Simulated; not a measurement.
# Sr2F2Na2P2, r2SCAN: a self-consistent calculation at fixed positions

Program: an electronic-structure code (development build), plane waves with its own PAW datasets. The cell is a known structure type with other elements put in, at an estimated volume. It was generated, and needn't be a real material.

## Input

Lengths are in Å, energies in eV and positions fractional. Keys for the starting density, mixing and convergence are left out.

```yaml
crystal:
  lattice:
    - [4.193401, 0.0, 0.0]
    - [0.0, 4.193401, 0.0]
    - [0.0, 0.0, 9.373177]
  atoms:
    - { symbol: Sr, position: [0.25, 0.25, 0.3424] }
    - { symbol: Sr, position: [0.75, 0.75, 0.6576] }
    - { symbol: F, position: [0.25, 0.75, 0.5] }
    - { symbol: F, position: [0.75, 0.25, 0.5] }
    - { symbol: Na, position: [0.25, 0.75, 0.0] }
    - { symbol: Na, position: [0.75, 0.25, 0.0] }
    - { symbol: P, position: [0.75, 0.75, 0.1642] }
    - { symbol: P, position: [0.25, 0.25, 0.8358] }
kpoints:
  mp_grid: { grid: [4, 4, 2], shift: [0.0, 0.0, 0.5] }
magnetization:
  spin_polarized: false
scf:
  occupations: { method: cold, width: 0.0255 }
  lower_state_search: "off"
hamiltonian:
  pseudopotentials: { kind: paw }
  xc: r2scan
basis:
  ecutwfc: 500
```

## Result

- Free energy: -13233.2834 eV per cell, -1654.1604 eV per atom (its zero depends on the PAW datasets)
- Energy extrapolated to zero smearing: -13233.2827 eV per cell
- Valence electrons: 62
- k-points at the start of the run: 6
- Spin: not polarised

Electrons near each atom are the smooth valence density's integral over a sphere (radii in Å: Sr 1.40, F 0.96, Na 1.40, P 1.39). The spheres may overlap, only waves up to 11 Å⁻¹ are summed, and the values aren't ionic charges.

| Atom | Electrons |
|---|---|
| Sr 1 | 7.96 |
| Sr 2 | 7.96 |
| F 3 | 6.73 |
| F 4 | 6.73 |
| Na 5 | 8.63 |
| Na 6 | 8.63 |
| P 7 | 4.33 |
| P 8 | 4.33 |

Long-wave Fourier components of the smooth valence density, as its integral over the cell times exp(-iG·r), in electrons:

| h k l | d, Å | Re | Im |
|---|---|---|---|
| 0 0 1 | 9.373 | -1.69 | 0.00 |
| 0 0 2 | 4.687 | 19.7 | 0.00 |
| 0 1 1 | 3.828 | -5.01 | 0.00 |
| 0 1 -1 | 3.828 | 5.01 | 0.00 |
| 1 0 1 | 3.828 | -5.01 | 0.00 |
| 1 0 -1 | 3.828 | 5.01 | 0.00 |
| 0 1 2 | 3.125 | 12.4 | 0.00 |
| 0 1 -2 | 3.125 | -12.4 | 0.00 |
| 1 0 2 | 3.125 | 12.4 | 0.00 |
| 1 0 -2 | 3.125 | -12.4 | 0.00 |
| 0 0 3 | 3.124 | 7.95 | 0.00 |
| 1 1 0 | 2.965 | 11.7 | 0.00 |
| 1 -1 0 | 2.965 | -11.7 | 0.00 |
| 1 1 1 | 2.827 | 5.38 | 0.00 |

This state isn't known to be the ground state.
